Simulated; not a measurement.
# Rh3, PBE: a self-consistent calculation at fixed positions

Program: an electronic-structure code (development build), plane waves with its own PAW datasets. The cell is a crystal's, with a point defect. It was generated, and needn't be a real material.

## Input

Lengths are in Å, energies in eV and positions fractional. Keys for the starting density, mixing and convergence are left out.

```yaml
crystal:
  lattice:
    - [4.087279, -0.074418, -0.069359]
    - [-0.074418, 4.033637, -0.037378]
    - [-0.069359, -0.037378, 4.06093]
  atoms:
    - { symbol: Rh, position: [0.999453, 0.502278, 0.513509] }
    - { symbol: Rh, position: [0.496886, 0.998324, 0.491686] }
    - { symbol: Rh, position: [0.476214, 0.495168, 0.998246] }
kpoints:
  mp_grid: { grid: [5, 5, 5], shift: [0.5, 0.5, 0.0] }
magnetization:
  spin_polarized: false
scf:
  occupations: { method: fermi_dirac }
  lower_state_search: "off"
hamiltonian:
  pseudopotentials: { kind: paw }
  xc: pbe
basis:
  ecutwfc: 420
```

## Result

- Free energy: -19204.9808 eV per cell, -6401.6603 eV per atom (its zero depends on the PAW datasets)
- Energy extrapolated to zero smearing: -19204.8371 eV per cell
- Valence electrons: 51
- k-points at the start of the run: 63
- Spin: not polarised

Electrons near each atom are the smooth valence density's integral over a sphere (radii in Å: Rh 1.40). The spheres may overlap, only waves up to 11 Å⁻¹ are summed, and the values aren't ionic charges.

| Atom | Electrons |
|---|---|
| Rh 1 | 15.83 |
| Rh 2 | 15.84 |
| Rh 3 | 15.84 |

Long-wave Fourier components of the smooth valence density, as its integral over the cell times exp(-iG·r), in electrons:

| h k l | d, Å | Re | Im |
|---|---|---|---|
| 1 0 0 | 4.083 | -12.8 | -2.15 |
| 0 0 1 | 4.059 | -12.8 | 0.57 |
| 0 1 0 | 4.031 | -12.8 | -0.07 |
| 1 0 -1 | 2.930 | -10.2 | -2.69 |
| 1 -1 0 | 2.924 | -10.4 | 0.97 |
| 0 1 -1 | 2.888 | -10.2 | 0.96 |
| 0 1 1 | 2.833 | -10.1 | -2.06 |
| 1 0 1 | 2.830 | -9.91 | -0.06 |
| 1 1 0 | 2.817 | -10.2 | 1.63 |
| 1 -1 -1 | 2.384 | 25.3 | 1.42 |
| 1 -1 1 | 2.360 | 25.0 | 1.04 |
| 1 1 -1 | 2.356 | 24.9 | 1.84 |
| 1 1 1 | 2.275 | 23.8 | 1.41 |
| 2 0 0 | 2.042 | 20.4 | 2.34 |

This state isn't known to be the ground state.
